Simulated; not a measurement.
# Os4As4Se4, PBE: a self-consistent calculation at fixed positions

Program: an electronic-structure code (development build), plane waves with its own PAW datasets. The cell is a known structure type with other elements put in, then strained and with its atoms displaced. It was generated, and needn't be a real material.

## Input

Lengths are in Å, energies in eV and positions fractional. Keys for the starting density, mixing and convergence are left out.

```yaml
crystal:
  lattice:
    - [6.063344, 0.046587, -0.047332]
    - [0.04599, 5.949592, 0.119647]
    - [-2.351685, 0.095348, 5.556458]
  atoms:
    - { symbol: Os, position: [0.261422, 0.027898, 0.270646] }
    - { symbol: Os, position: [0.765683, 0.0351, 0.736328] }
    - { symbol: Os, position: [0.254081, 0.471499, 0.788433] }
    - { symbol: Os, position: [0.755815, 0.49995, 0.27997] }
    - { symbol: As, position: [0.156145, 0.350418, 0.374139] }
    - { symbol: As, position: [0.854994, 0.686297, 0.639122] }
    - { symbol: As, position: [0.137234, 0.134583, 0.829442] }
    - { symbol: As, position: [0.884771, 0.837215, 0.159472] }
    - { symbol: Se, position: [0.351435, 0.595952, 0.191873] }
    - { symbol: Se, position: [0.661209, 0.35781, 0.794693] }
    - { symbol: Se, position: [0.356234, 0.87073, 0.636819] }
    - { symbol: Se, position: [0.615664, 0.169976, 0.336949] }
kpoints:
  mp_grid: { grid: [3, 3, 3], shift: [0.5, 0.0, 0.5] }
magnetization:
  spin_polarized: false
scf:
  occupations: { method: fermi_dirac }
  lower_state_search: "off"
hamiltonian:
  pseudopotentials: { kind: paw }
  xc: pbe
basis:
  ecutwfc: 420
```

## Result

- Free energy: -86832.8978 eV per cell, -7236.0748 eV per atom (its zero depends on the PAW datasets)
- Energy extrapolated to zero smearing: -86832.8103 eV per cell
- Valence electrons: 188
- k-points at the start of the run: 14
- Spin: not polarised

Electrons near each atom are the smooth valence density's integral over a sphere (radii in Å: Os 1.40, As 1.40, Se 1.40). The spheres may overlap, only waves up to 11 Å⁻¹ are summed, and the values aren't ionic charges.

| Atom | Electrons |
|---|---|
| Os 1 | 15.70 |
| Os 2 | 15.86 |
| Os 3 | 15.27 |
| Os 4 | 15.44 |
| As 5 | 14.80 |
| As 6 | 14.57 |
| As 7 | 14.97 |
| As 8 | 14.32 |
| Se 9 | 15.49 |
| Se 10 | 15.66 |
| Se 11 | 15.46 |
| Se 12 | 15.94 |

Long-wave Fourier components of the smooth valence density, as the integral over the cell of the density times exp(-iG·r), in electrons:

| h k l | d, Å | Re | Im |
|---|---|---|---|
| 0 1 0 | 5.945 | -1.56 | -10.1 |
| 1 0 0 | 5.564 | -0.77 | -2.88 |
| 0 0 1 | 5.535 | -13.9 | 0.12 |
| 1 0 -1 | 5.055 | 10.4 | -7.04 |
| 0 1 1 | 4.136 | 0.54 | 7.38 |
| 1 1 0 | 4.125 | 0.89 | 5.44 |
| 1 -1 0 | 4.003 | 6.21 | -7.71 |
| 0 1 -1 | 3.971 | -6.26 | -6.26 |
| 1 -1 -1 | 3.870 | 29.9 | 7.54 |
| 1 1 -1 | 3.833 | 18.8 | 1.60 |
| 1 0 1 | 3.319 | -0.46 | 2.00 |
| 2 0 -1 | 3.012 | -0.29 | 6.29 |
| 1 0 -2 | 2.998 | -1.71 | -2.47 |
| 0 2 0 | 2.973 | 13.7 | -0.46 |

This state isn't known to be the ground state.
